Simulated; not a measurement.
# BSc2N2, PBE: a self-consistent calculation at fixed positions

Program: an electronic-structure code (development build), plane waves with its own PAW datasets. The cell is a known structure type with other elements put in, at an estimated volume. It was generated, and needn't be a real material.

## Input

Lengths are in Å, energies in eV and positions fractional. Keys for the starting density, mixing and convergence are left out.

```yaml
crystal:
  lattice:
    - [0.0, 3.314283, 0.0]
    - [3.314283, 0.0, 0.0]
    - [1.657142, 1.657142, -5.318408]
  atoms:
    - { symbol: B, position: [0.0, 0.0, 0.0] }
    - { symbol: Sc, position: [0.34759, 0.34759, 0.30482] }
    - { symbol: Sc, position: [0.65241, 0.65241, 0.69518] }
    - { symbol: "N", position: [0.13816, 0.13816, 0.72368] }
    - { symbol: "N", position: [0.86184, 0.86184, 0.27632] }
kpoints:
  mp_grid: { grid: [6, 6, 4], shift: [0.5, 0.5, 0.0] }
magnetization:
  spin_polarized: false
scf:
  occupations: { method: fermi_dirac }
  lower_state_search: "off"
hamiltonian:
  pseudopotentials: { kind: paw }
  xc: pbe
basis:
  ecutwfc: 420
```

## Result

- Free energy: -5201.6307 eV per cell, -1040.3261 eV per atom (its zero depends on the PAW datasets)
- Energy extrapolated to zero smearing: -5201.6084 eV per cell
- Valence electrons: 35
- k-points at the start of the run: 45
- Spin: not polarised

Electrons near each atom are the smooth valence density's integral over a sphere (radii in Å: B 1.15, Sc 1.40, N 1.02). The spheres may overlap, only waves up to 11 Å⁻¹ are summed, and the values aren't ionic charges.

| Atom | Electrons |
|---|---|
| B 1 | 3.67 |
| Sc 2 | 9.78 |
| Sc 3 | 9.78 |
| N 4 | 5.05 |
| N 5 | 5.05 |

Long-wave Fourier components of the smooth valence density, as its integral over the cell times exp(-iG·r), in electrons:

| h k l | d, Å | Re | Im |
|---|---|---|---|
| 0 0 1 | 5.318 | -5.22 | 0.00 |
| 0 1 0 | 3.164 | -1.66 | 0.00 |
| 0 1 1 | 3.164 | -1.66 | 0.00 |
| 1 0 0 | 3.164 | -1.66 | 0.00 |
| 1 0 1 | 3.164 | -1.66 | 0.00 |
| 0 0 2 | 2.659 | -13.4 | 0.00 |
| 0 1 -1 | 2.421 | 5.98 | 0.00 |
| 1 0 -1 | 2.421 | 5.98 | 0.00 |
| 0 1 2 | 2.421 | 5.98 | 0.00 |
| 1 0 2 | 2.421 | 5.98 | 0.00 |
| 1 1 1 | 2.344 | 16.1 | 0.00 |
| 1 -1 0 | 2.344 | 16.1 | 0.00 |
| 1 1 0 | 2.145 | -3.23 | 0.00 |
| 1 1 2 | 2.145 | -3.23 | 0.00 |

This state isn't known to be the ground state.
